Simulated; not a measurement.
# V2Sb2Na2O10, a composed functional: a self-consistent calculation at fixed positions

Program: an electronic-structure code (development build), plane waves with its own PAW datasets. The cell is a known structure type with other elements put in, at an estimated volume. It was generated, and needn't be a real material.

## Input

Lengths are in Å, energies in eV and positions fractional. Keys for the starting density, mixing and convergence are left out.

```yaml
crystal:
  lattice:
    - [6.757484, 0.0, 0.0]
    - [0.0, 8.759706, 0.0]
    - [-3.142888, 0.0, 6.6678]
  atoms:
    - { symbol: V, position: [0.7464, 0.2617, 0.0285] }
    - { symbol: V, position: [0.2536, 0.7617, 0.9715] }
    - { symbol: Sb, position: [0.2495, 0.4344, 0.2487] }
    - { symbol: Sb, position: [0.7505, 0.9344, 0.7513] }
    - { symbol: Na, position: [0.2473, 0.4129, 0.7167] }
    - { symbol: Na, position: [0.7527, 0.9129, 0.2833] }
    - { symbol: O, position: [0.7486, 0.1793, 0.7472] }
    - { symbol: O, position: [0.2514, 0.6793, 0.2528] }
    - { symbol: O, position: [0.8479, 0.0392, 0.1301] }
    - { symbol: O, position: [0.1521, 0.5392, 0.8699] }
    - { symbol: O, position: [0.0612, 0.3282, 0.0919] }
    - { symbol: O, position: [0.9388, 0.8282, 0.9081] }
    - { symbol: O, position: [0.6439, 0.463, 0.8664] }
    - { symbol: O, position: [0.3561, 0.963, 0.1336] }
    - { symbol: O, position: [0.4282, 0.1793, 0.8994] }
    - { symbol: O, position: [0.5718, 0.6793, 0.1006] }
kpoints:
  mp_grid: { grid: [3, 2, 3], shift: [0.0, 0.0, 0.5] }
magnetization:
  spin_polarized: false
scf:
  occupations: { method: fermi_dirac }
  lower_state_search: "off"
hamiltonian:
  pseudopotentials: { kind: paw }
  xc: { exchange: r2scan, correlation: pbesol }
basis:
  ecutwfc: 500
```

## Result

- Free energy: -27515.2407 eV per cell, -1719.7025 eV per atom (its zero depends on the PAW datasets)
- Energy extrapolated to zero smearing: -27515.0590 eV per cell
- Valence electrons: 134
- k-points at the start of the run: 10
- Spin: not polarised

Electrons near each atom are the smooth valence density's integral over a sphere (radii in Å: V 1.40, Sb 1.40, Na 1.40, O 0.95). The spheres may overlap, only waves up to 11 Å⁻¹ are summed, and the values aren't ionic charges.

| Atom | Electrons |
|---|---|
| V 1 | 11.89 |
| V 2 | 11.89 |
| Sb 3 | 13.97 |
| Sb 4 | 13.97 |
| Na 5 | 8.62 |
| Na 6 | 8.62 |
| O 7 | 5.49 |
| O 8 | 5.49 |
| O 9 | 5.53 |
| O 10 | 5.53 |
| O 11 | 6.00 |
| O 12 | 6.00 |
| O 13 | 5.37 |
| O 14 | 5.37 |
| O 15 | 5.38 |
| O 16 | 5.38 |

Long-wave Fourier components of the smooth valence density, as its integral over the cell times exp(-iG·r), in electrons:

| h k l | d, Å | Re | Im |
|---|---|---|---|
| 0 0 1 | 6.668 | 53.9 | 0.00 |
| 1 0 0 | 6.112 | -0.75 | 0.00 |
| 1 0 -1 | 5.941 | 16.3 | 0.00 |
| 0 1 1 | 5.306 | 5.59 | 3.21 |
| 0 1 -1 | 5.306 | -5.59 | -3.21 |
| 1 1 0 | 5.013 | 9.47 | 38.1 |
| 1 -1 0 | 5.013 | -9.47 | 38.1 |
| 1 1 -1 | 4.917 | 30.4 | -3.92 |
| 1 -1 -1 | 4.917 | -30.4 | -3.92 |
| 0 2 0 | 4.380 | 2.02 | 24.0 |
| 1 0 1 | 3.775 | -12.4 | 0.00 |
| 0 2 1 | 3.661 | -16.6 | 0.58 |
| 0 2 -1 | 3.661 | -16.6 | 0.58 |
| 1 0 -2 | 3.654 | -1.52 | 0.00 |

This state isn't known to be the ground state.
